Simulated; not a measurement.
# Au2Sc2Se4, a composed functional: a self-consistent calculation at fixed positions

Program: an electronic-structure code (development build), plane waves with its own PAW datasets. The cell is disordered. It was generated, and needn't be a real material.

## Input

Lengths are in Å, energies in eV and positions fractional. Keys for the starting density, mixing and convergence are left out.

```yaml
crystal:
  lattice:
    - [6.371749, -1.405208, 0.750935]
    - [0.015328, 5.757659, 0.639638]
    - [-0.109595, 1.279882, 5.526076]
  atoms:
    - { symbol: Au, position: [0.415367, 0.510951, 0.119393] }
    - { symbol: Au, position: [0.233957, 0.087935, 0.962123] }
    - { symbol: Sc, position: [0.745439, 0.821892, 0.645561] }
    - { symbol: Sc, position: [0.926466, 0.449607, 0.147906] }
    - { symbol: Se, position: [0.573403, 0.28943, 0.575747] }
    - { symbol: Se, position: [0.661242, 0.977249, 0.097585] }
    - { symbol: Se, position: [0.209827, 0.04281, 0.474985] }
    - { symbol: Se, position: [0.179928, 0.54064, 0.60659] }
kpoints:
  mp_grid: { grid: [3, 4, 4], shift: [0.5, 0.0, 0.5] }
magnetization:
  spin_polarized: false
scf:
  occupations: { method: fermi_dirac, width: 0.0349 }
  lower_state_search: "off"
hamiltonian:
  pseudopotentials: { kind: paw }
  xc: { exchange: r2scan, correlation: pbe }
basis:
  ecutwfc: 500
```

## Result

- Free energy: -52516.2074 eV per cell, -6564.5259 eV per atom (its zero depends on the PAW datasets)
- Energy extrapolated to zero smearing: -52516.1935 eV per cell
- Valence electrons: 124
- k-points at the start of the run: 24
- Spin: not polarised

Electrons near each atom are the smooth valence density's integral over a sphere (radii in Å: Au 1.40, Sc 1.40, Se 1.40). The spheres may overlap, only waves up to 11 Å⁻¹ are summed, and the values aren't ionic charges.

| Atom | Electrons |
|---|---|
| Au 1 | 17.72 |
| Au 2 | 17.67 |
| Sc 3 | 9.13 |
| Sc 4 | 9.11 |
| Se 5 | 14.97 |
| Se 6 | 14.91 |
| Se 7 | 14.90 |
| Se 8 | 14.82 |

Long-wave Fourier components of the smooth valence density, as its integral over the cell times exp(-iG·r), in electrons:

| h k l | d, Å | Re | Im |
|---|---|---|---|
| 1 0 0 | 6.393 | -15.8 | -20.3 |
| 0 1 0 | 5.325 | 3.53 | -14.0 |
| 0 0 1 | 5.314 | 1.73 | -2.45 |
| 0 1 1 | 4.657 | 5.10 | 4.19 |
| 1 -1 0 | 4.637 | 10.9 | -2.97 |
| 1 0 1 | 4.348 | -2.44 | 7.85 |
| 1 -1 -1 | 3.942 | -2.17 | 14.8 |
| 1 0 -1 | 3.867 | -10.1 | -1.63 |
| 1 1 0 | 3.702 | -7.57 | 10.2 |
| 1 1 1 | 3.608 | -14.9 | -14.0 |
| 0 1 -1 | 3.240 | 5.71 | -0.53 |
| 2 0 0 | 3.196 | -23.9 | -20.3 |
| 1 -1 1 | 3.170 | 14.1 | 14.9 |
| 2 -1 0 | 3.062 | -24.5 | -15.2 |

This state isn't known to be the ground state.
